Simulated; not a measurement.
# PuSn3, PBE: a self-consistent calculation at fixed positions

Program: an electronic-structure code (development build), plane waves with its own PAW datasets. The cell matches entry 1537745 of the Crystallography Open Database, at 1.015 times its volume per atom.

## Input

Lengths are in Å, energies in eV and positions fractional. Keys for the starting density, mixing and convergence are left out.

```yaml
crystal:
  lattice:
    - [4.653146, 0.0, 0.0]
    - [0.0, 4.653146, 0.0]
    - [0.0, 0.0, 4.653146]
  atoms:
    - { symbol: Pu, position: [0.0, 0.0, 0.0] }
    - { symbol: Sn, position: [0.0, 0.5, 0.5] }
    - { symbol: Sn, position: [0.5, 0.0, 0.5] }
    - { symbol: Sn, position: [0.5, 0.5, 0.0] }
kpoints:
  mp_grid: { grid: [4, 4, 4], shift: [0.5, 0.5, 0.5] }
magnetization:
  spin_polarized: false
scf:
  occupations: { method: fermi_dirac, width: 0.0828 }
  lower_state_search: "off"
hamiltonian:
  pseudopotentials: { kind: paw }
  xc: pbe
basis:
  ecutwfc: 420
```

## Result

- Free energy: -33143.8419 eV per cell, -8285.9605 eV per atom (its zero depends on the PAW datasets)
- Energy extrapolated to zero smearing: -33143.6562 eV per cell
- Valence electrons: 58
- k-points at the start of the run: 4
- Spin: not polarised

Electrons near each atom are the smooth valence density's integral over a sphere (radii in Å: Pu 1.40, Sn 1.40). The spheres may overlap, only waves up to 11 Å⁻¹ are summed, and the values aren't ionic charges.

| Atom | Electrons |
|---|---|
| Pu 1 | 13.24 |
| Sn 2 | 12.25 |
| Sn 3 | 12.25 |
| Sn 4 | 12.25 |

Long-wave Fourier components of the smooth valence density, as the integral over the cell of the density times exp(-iG·r), in electrons:

| h k l | d, Å | Re | Im |
|---|---|---|---|
| 0 0 1 | 4.653 | 0.45 | 0.00 |
| 0 1 0 | 4.653 | 0.45 | 0.00 |
| 1 0 0 | 4.653 | 0.45 | 0.00 |
| 0 1 1 | 3.290 | -0.60 | 0.00 |
| 0 1 -1 | 3.290 | -0.60 | 0.00 |
| 1 0 1 | 3.290 | -0.60 | 0.00 |
| 1 0 -1 | 3.290 | -0.60 | 0.00 |
| 1 1 0 | 3.290 | -0.60 | 0.00 |
| 1 -1 0 | 3.290 | -0.60 | 0.00 |
| 1 1 1 | 2.687 | 28.3 | 0.00 |
| 1 1 -1 | 2.687 | 28.3 | 0.00 |
| 1 -1 1 | 2.687 | 28.3 | 0.00 |
| 1 -1 -1 | 2.687 | 28.3 | 0.00 |
| 0 0 2 | 2.327 | 23.7 | 0.00 |

This state isn't known to be the ground state.
